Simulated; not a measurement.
# Ce2, PBEsol with spin-orbit coupling: a self-consistent calculation at fixed positions

Program: an electronic-structure code (development build), plane waves with its own PAW datasets. The cell is strained, with displaced atoms. It was generated, and needn't be a real material.

## Input

Lengths are in Å, energies in eV and positions fractional. Keys for the starting density, mixing and convergence are left out.

```yaml
crystal:
  lattice:
    - [1.54714903, 3.00253295, -0.01213653]
    - [1.53052116, -2.9939685, 0.00924139]
    - [0.00490882, 0.01866964, -5.24249051]
  atoms:
    - { symbol: Ce, position: [0.10972048, 0.90127099, 0.74888301] }
    - { symbol: Ce, position: [0.89280247, 0.10490797, 0.25373385] }
kpoints:
  mp_grid: { grid: [7, 7, 4], shift: [0.0, 0.0, 0.0] }
magnetization:
  noncollinear: true
  spin_orbit: true
scf:
  occupations: { method: fermi_dirac }
hamiltonian:
  pseudopotentials: { kind: paw_fr }
  xc: pbesol
basis:
  ecutwfc: 420
```

## Result

- Free energy: -12981.3231 eV per cell, -6490.6615 eV per atom (its zero depends on the PAW datasets)
- Energy extrapolated to zero smearing: -12981.2268 eV per cell
- Valence electrons: 24
- k-points at the start of the run: 99
- Spin: spinor wavefunctions, with every site's spin moment under 0.01 μB

Electrons near each atom are the smooth valence density's integral over a sphere (radii in Å: Ce 1.40). The spheres may overlap, only waves up to 11 Å⁻¹ are summed, and the values aren't ionic charges.

| Atom | Electrons |
|---|---|
| Ce 1 | 9.75 |
| Ce 2 | 9.75 |

Long-wave Fourier components of the smooth valence density, as its integral over the cell times exp(-iG·r), in electrons:

| h k l | d, Å | Re | Im |
|---|---|---|---|
| 0 0 1 | 5.242 | -0.27 | 0.00 |
| 1 -1 0 | 2.998 | 2.31 | 0.03 |
| 1 0 0 | 2.744 | 6.01 | -0.05 |
| 0 1 0 | 2.732 | 6.14 | -0.12 |
| 0 0 2 | 2.621 | -6.87 | 0.11 |
| 1 -1 1 | 2.611 | 6.58 | 0.02 |
| 1 -1 -1 | 2.595 | -6.53 | -0.13 |
| 1 0 1 | 2.436 | 3.54 | -0.06 |
| 1 0 -1 | 2.426 | -3.65 | 0.00 |
| 0 1 -1 | 2.424 | 3.30 | -0.04 |
| 0 1 1 | 2.421 | -3.44 | 0.10 |
| 1 -1 2 | 1.980 | -0.73 | 0.00 |
| 1 -1 -2 | 1.966 | -0.55 | -0.02 |
| 1 0 2 | 1.900 | -1.77 | 0.04 |

This state isn't known to be the ground state. An open f shell has many self-consistent states, and a run often ends in a higher one.
